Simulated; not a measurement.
# Sc3OsC4, PBEsol with spin-orbit coupling: a self-consistent calculation at fixed positions

Program: an electronic-structure code (development build), plane waves with its own PAW datasets. The cell is strained, with displaced atoms. It was generated, and needn't be a real material.

## Input

Lengths are in Å, energies in eV and positions fractional. Keys for the starting density, mixing and convergence are left out.

```yaml
crystal:
  lattice:
    - [0.008552, 4.427807, -0.03157]
    - [3.345169, 0.006352, -0.000161]
    - [1.67716, 2.260624, -6.272706]
  atoms:
    - { symbol: Sc, position: [0.476872, 0.977931, 0.993566] }
    - { symbol: Sc, position: [0.19285, 0.192628, 0.615809] }
    - { symbol: Sc, position: [0.812498, 0.774131, 0.390063] }
    - { symbol: Os, position: [0.978395, 0.517375, 0.005982] }
    - { symbol: C, position: [0.543513, 0.385755, 0.23516] }
    - { symbol: C, position: [0.192401, 0.315511, 0.265218] }
    - { symbol: C, position: [0.465175, 0.649939, 0.730224] }
    - { symbol: C, position: [0.781286, 0.611132, 0.734303] }
kpoints:
  mp_grid: { grid: [4, 6, 3], shift: [0.0, 0.5, 0.5] }
magnetization:
  noncollinear: true
  spin_orbit: true
scf:
  occupations: { method: fermi_dirac }
hamiltonian:
  pseudopotentials: { kind: paw_fr }
  xc: pbesol
basis:
  ecutwfc: 420
```

## Result

- Free energy: -18604.2258 eV per cell, -2325.5282 eV per atom (its zero depends on the PAW datasets)
- Energy extrapolated to zero smearing: -18604.1826 eV per cell
- Valence electrons: 65
- k-points at the start of the run: 36
- Spin: spinor wavefunctions, with every site's spin moment under 0.01 μB

Electrons near each atom are the smooth valence density's integral over a sphere (radii in Å: Sc 1.40, Os 1.40, C 1.06). The spheres may overlap, only waves up to 11 Å⁻¹ are summed, and the values aren't ionic charges.

| Atom | Electrons |
|---|---|
| Sc 1 | 10.05 |
| Sc 2 | 9.89 |
| Sc 3 | 9.98 |
| Os 4 | 15.16 |
| C 5 | 4.09 |
| C 6 | 4.02 |
| C 7 | 4.17 |
| C 8 | 4.15 |

Long-wave Fourier components of the smooth valence density, as its integral over the cell times exp(-iG·r), in electrons:

| h k l | d, Å | Re | Im |
|---|---|---|---|
| 0 0 1 | 6.256 | 8.20 | 0.11 |
| 1 0 1 | 4.192 | 4.77 | -0.91 |
| 1 0 0 | 4.155 | 5.50 | 0.63 |
| 0 1 1 | 3.232 | -4.36 | 2.30 |
| 0 1 0 | 3.232 | -5.88 | 2.10 |
| 0 0 2 | 3.128 | 8.50 | -1.33 |
| 1 0 2 | 3.058 | -4.16 | 0.57 |
| 1 0 -1 | 3.015 | -5.42 | 1.43 |
| 1 1 1 | 2.674 | 2.00 | -0.46 |
| 1 -1 0 | 2.664 | 2.29 | -3.54 |
| 0 1 2 | 2.610 | -6.57 | 2.96 |
| 0 1 -1 | 2.610 | -4.89 | 0.12 |
| 1 1 2 | 2.466 | -19.7 | -1.12 |
| 1 -1 1 | 2.459 | -21.4 | -1.55 |

This state isn't known to be the ground state.
